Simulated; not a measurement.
# Sc2V2O2C2, a composed functional +U: a self-consistent calculation at fixed positions

Program: an electronic-structure code (development build), plane waves with its own PAW datasets. The cell is a known structure type with other elements put in, then strained and with its atoms displaced. It was generated, and needn't be a real material.

## Input

Lengths are in Å, energies in eV and positions fractional. Keys for the starting density, mixing and convergence are left out.

```yaml
crystal:
  lattice:
    - [1.692592, 2.877976, 0.004993]
    - [-1.663885, 2.861402, 0.002473]
    - [-0.001807, -1.899852, 10.149019]
  atoms:
    - { symbol: Sc, position: [0.005721, 0.9941, 0.996877] }
    - { symbol: Sc, position: [0.509371, 0.501221, 0.498618] }
    - { symbol: V, position: [0.751629, 0.730711, 0.217569], spin: 2.0 }
    - { symbol: V, position: [0.269161, 0.246729, 0.779637], spin: -2.0 }
    - { symbol: O, position: [0.210834, 0.185877, 0.605002] }
    - { symbol: O, position: [0.812929, 0.798799, 0.404156] }
    - { symbol: C, position: [0.623781, 0.633004, 0.855362] }
    - { symbol: C, position: [0.359855, 0.382961, 0.148009] }
kpoints:
  mp_grid: { grid: [6, 6, 2], shift: [0.0, 0.5, 0.5] }
magnetization:
  spin_polarized: true
scf:
  occupations: { method: fermi_dirac }
hamiltonian:
  pseudopotentials: { kind: paw }
  xc: { exchange: { rpw86: 0.84, rpbe: 0.16 }, correlation: lyp }
  hubbard:
    sites: [{ species: V, l: d, u_eff: 5.81 }]
    projectors: all-electron-ortho-atomic
basis:
  ecutwfc: 420
```

## Result

- Free energy: -11825.8804 eV per cell, -1478.2350 eV per atom (its zero depends on the PAW datasets)
- Energy extrapolated to zero smearing: -11825.8722 eV per cell
- Valence electrons: 68
- k-points at the start of the run: 36
- Spin: collinear
- Total spin moment of the cell: about 0.0 μB

Electrons near each atom are the smooth valence density's integral over a sphere (radii in Å: Sc 1.40, V 1.40, O 0.95, C 1.06). The spheres may overlap, only waves up to 11 Å⁻¹ are summed, and the values aren't ionic charges. The spin moments are the program's own, from other spheres that don't overlap.

| Atom | Electrons | Spin moment, μB |
|---|---|---|
| Sc 1 | 9.81 | -0.01 |
| Sc 2 | 9.80 | 0.00 |
| V 3 | 12.78 | 1.52 |
| V 4 | 13.00 | -1.38 |
| O 5 | 5.84 | 0.01 |
| O 6 | 5.81 | 0.00 |
| C 7 | 3.98 | 0.14 |
| C 8 | 3.98 | -0.17 |

Long-wave Fourier components of the smooth valence density, as its integral over the cell times exp(-iG·r), in electrons:

| h k l | d, Å | Re | Im |
|---|---|---|---|
| 0 0 1 | 10.152 | 0.14 | 0.38 |
| 0 0 2 | 5.076 | -1.11 | 0.00 |
| 0 0 3 | 3.384 | -12.3 | -0.10 |
| 1 0 0 | 2.897 | -1.38 | -0.18 |
| 0 1 0 | 2.872 | -1.16 | 0.54 |
| 1 0 -1 | 2.857 | -10.0 | 0.81 |
| 1 1 -1 | 2.856 | -3.09 | 0.29 |
| 0 1 -1 | 2.834 | -10.3 | -1.56 |
| 1 1 0 | 2.821 | -10.9 | -0.30 |
| 1 0 1 | 2.720 | 24.7 | -1.70 |
| 0 1 1 | 2.698 | 24.3 | 1.84 |
| 1 1 -2 | 2.683 | 24.9 | -0.88 |
| 1 0 -2 | 2.623 | 7.38 | 0.56 |
| 0 1 -2 | 2.607 | 7.11 | 0.63 |

This state isn't known to be the ground state.
